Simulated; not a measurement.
# Pr2Cr2In6, r2SCAN: a self-consistent calculation at fixed positions

Program: an electronic-structure code (development build), plane waves with its own PAW datasets. The cell is a slab in vacuum. It was generated, and needn't be a real material.

## Input

Lengths are in Å, energies in eV and positions fractional. Keys for the starting density, mixing and convergence are left out.

```yaml
crystal:
  lattice:
    - [5.800922, 0.0, 0.0]
    - [0.072803, -6.42967, 0.0]
    - [0.0, 0.0, 16.067777]
  atoms:
    - { symbol: Pr, position: [0.756885, 0.322514, 0.213717] }
    - { symbol: Pr, position: [0.246065, 0.783539, 0.329752] }
    - { symbol: Cr, position: [0.97313, 0.847893, 0.091648] }
    - { symbol: Cr, position: [0.498239, 0.836121, 0.087231] }
    - { symbol: In, position: [0.2424, 0.527739, 0.168771] }
    - { symbol: In, position: [0.744564, 0.81375, 0.23302] }
    - { symbol: In, position: [0.245414, 0.148614, 0.171545] }
    - { symbol: In, position: [0.743376, 0.158561, 0.023938] }
    - { symbol: In, position: [0.247534, 0.322867, 0.3166] }
    - { symbol: In, position: [0.757847, 0.572813, 0.032941] }
kpoints:
  mp_grid: { grid: [3, 3, 1], shift: [0.5, 0.0, 0.0] }
magnetization:
  spin_polarized: false
scf:
  occupations: { method: methfessel_paxton, width: 0.0118 }
hamiltonian:
  pseudopotentials: { kind: paw }
  xc: r2scan
basis:
  ecutwfc: 500
```

## Result

- Free energy: -54322.3248 eV per cell, -5432.2325 eV per atom (its zero depends on the PAW datasets)
- Energy extrapolated to zero smearing: -54322.3251 eV per cell
- Valence electrons: 132
- k-points at the start of the run: 5
- Spin: not polarised

Electrons near each atom are the smooth valence density's integral over a sphere (radii in Å: Pr 1.40, Cr 1.40, In 1.40). The spheres may overlap, only waves up to 11 Å⁻¹ are summed, and the values aren't ionic charges.

| Atom | Electrons |
|---|---|
| Pr 1 | 10.42 |
| Pr 2 | 10.40 |
| Cr 3 | 13.31 |
| Cr 4 | 13.21 |
| In 5 | 11.77 |
| In 6 | 11.60 |
| In 7 | 11.79 |
| In 8 | 11.54 |
| In 9 | 11.69 |
| In 10 | 11.75 |

Long-wave Fourier components of the smooth valence density, as its integral over the cell times exp(-iG·r), in electrons:

| h k l | d, Å | Re | Im |
|---|---|---|---|
| 0 0 1 | 16.068 | 53.7 | -89.0 |
| 0 0 2 | 8.034 | -15.2 | -41.2 |
| 0 1 0 | 6.430 | 2.29 | 10.5 |
| 0 1 1 | 5.970 | 11.5 | 8.91 |
| 0 1 -1 | 5.970 | 0.67 | 8.32 |
| 1 0 0 | 5.801 | 1.24 | 2.00 |
| 1 0 1 | 5.456 | -12.1 | 23.2 |
| 1 0 -1 | 5.456 | 12.2 | 26.0 |
| 0 0 3 | 5.356 | 4.55 | -11.9 |
| 0 1 2 | 5.020 | 15.8 | 0.20 |
| 0 1 -2 | 5.020 | -3.76 | 14.5 |
| 1 0 2 | 4.703 | 11.4 | 23.8 |
| 1 0 -2 | 4.703 | -13.9 | 25.2 |
| 1 1 0 | 4.331 | -6.96 | 3.58 |

This state isn't known to be the ground state.
